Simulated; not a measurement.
# Br2O4Sr2Bi2, PBE: a self-consistent calculation at fixed positions

Program: an electronic-structure code (development build), plane waves with its own PAW datasets. The cell is a known structure type with other elements put in, at an estimated volume. It was generated, and needn't be a real material.

## Input

Lengths are in Å, energies in eV and positions fractional. Keys for the starting density, mixing and convergence are left out.

```yaml
crystal:
  lattice:
    - [5.730341, 0.0, 0.0]
    - [2.86517, -6.603607, 0.0]
    - [0.0, 0.0, -5.597628]
  atoms:
    - { symbol: Br, position: [0.7445, 0.511, 0.75] }
    - { symbol: Br, position: [0.2555, 0.489, 0.25] }
    - { symbol: O, position: [0.247, 0.0, 0.0] }
    - { symbol: O, position: [0.753, 0.0, 0.5] }
    - { symbol: O, position: [0.753, 0.0, 0.0] }
    - { symbol: O, position: [0.247, 0.0, 0.5] }
    - { symbol: Sr, position: [0.405, 0.19, 0.75] }
    - { symbol: Sr, position: [0.595, 0.81, 0.25] }
    - { symbol: Bi, position: [0.0739, 0.8522, 0.75] }
    - { symbol: Bi, position: [0.9261, 0.1478, 0.25] }
kpoints:
  mp_grid: { grid: [4, 3, 3], shift: [0.5, 0.5, 0.5] }
magnetization:
  spin_polarized: false
scf:
  occupations: { method: fermi_dirac }
  lower_state_search: "off"
hamiltonian:
  pseudopotentials: { kind: paw }
  xc: pbe
basis:
  ecutwfc: 420
```

## Result

- Free energy: -39726.7410 eV per cell, -3972.6741 eV per atom (its zero depends on the PAW datasets)
- Energy extrapolated to zero smearing: -39726.7410 eV per cell
- Valence electrons: 88
- k-points at the start of the run: 12
- Spin: not polarised

Electrons near each atom are the smooth valence density's integral over a sphere (radii in Å: Br 1.40, O 0.95, Sr 1.40, Bi 1.40). The spheres may overlap, only waves up to 11 Å⁻¹ are summed, and the values aren't ionic charges.

| Atom | Electrons |
|---|---|
| Br 1 | 6.08 |
| Br 2 | 6.08 |
| O 3 | 5.70 |
| O 4 | 5.70 |
| O 5 | 5.70 |
| O 6 | 5.70 |
| Sr 7 | 8.18 |
| Sr 8 | 8.18 |
| Bi 9 | 12.80 |
| Bi 10 | 12.80 |

Long-wave Fourier components of the smooth valence density, as the integral over the cell of the density times exp(-iG·r), in electrons:

| h k l | d, Å | Re | Im |
|---|---|---|---|
| 0 1 0 | 6.604 | 32.4 | 0.00 |
| 1 0 0 | 5.257 | 8.62 | 0.00 |
| 1 1 0 | 5.257 | 8.62 | 0.00 |
| 0 1 1 | 4.270 | -5.34 | 0.00 |
| 0 1 -1 | 4.270 | 5.34 | 0.00 |
| 1 0 1 | 3.832 | 7.14 | 0.00 |
| 1 0 -1 | 3.832 | -7.14 | 0.00 |
| 1 1 1 | 3.832 | -7.14 | 0.00 |
| 1 1 -1 | 3.832 | 7.14 | 0.00 |
| 1 2 0 | 3.491 | 6.48 | 0.00 |
| 1 -1 0 | 3.491 | 6.48 | 0.00 |
| 0 2 0 | 3.302 | 13.4 | 0.00 |
| 1 2 1 | 2.962 | -30.0 | 0.00 |
| 1 2 -1 | 2.962 | 30.0 | 0.00 |

This state isn't known to be the ground state.
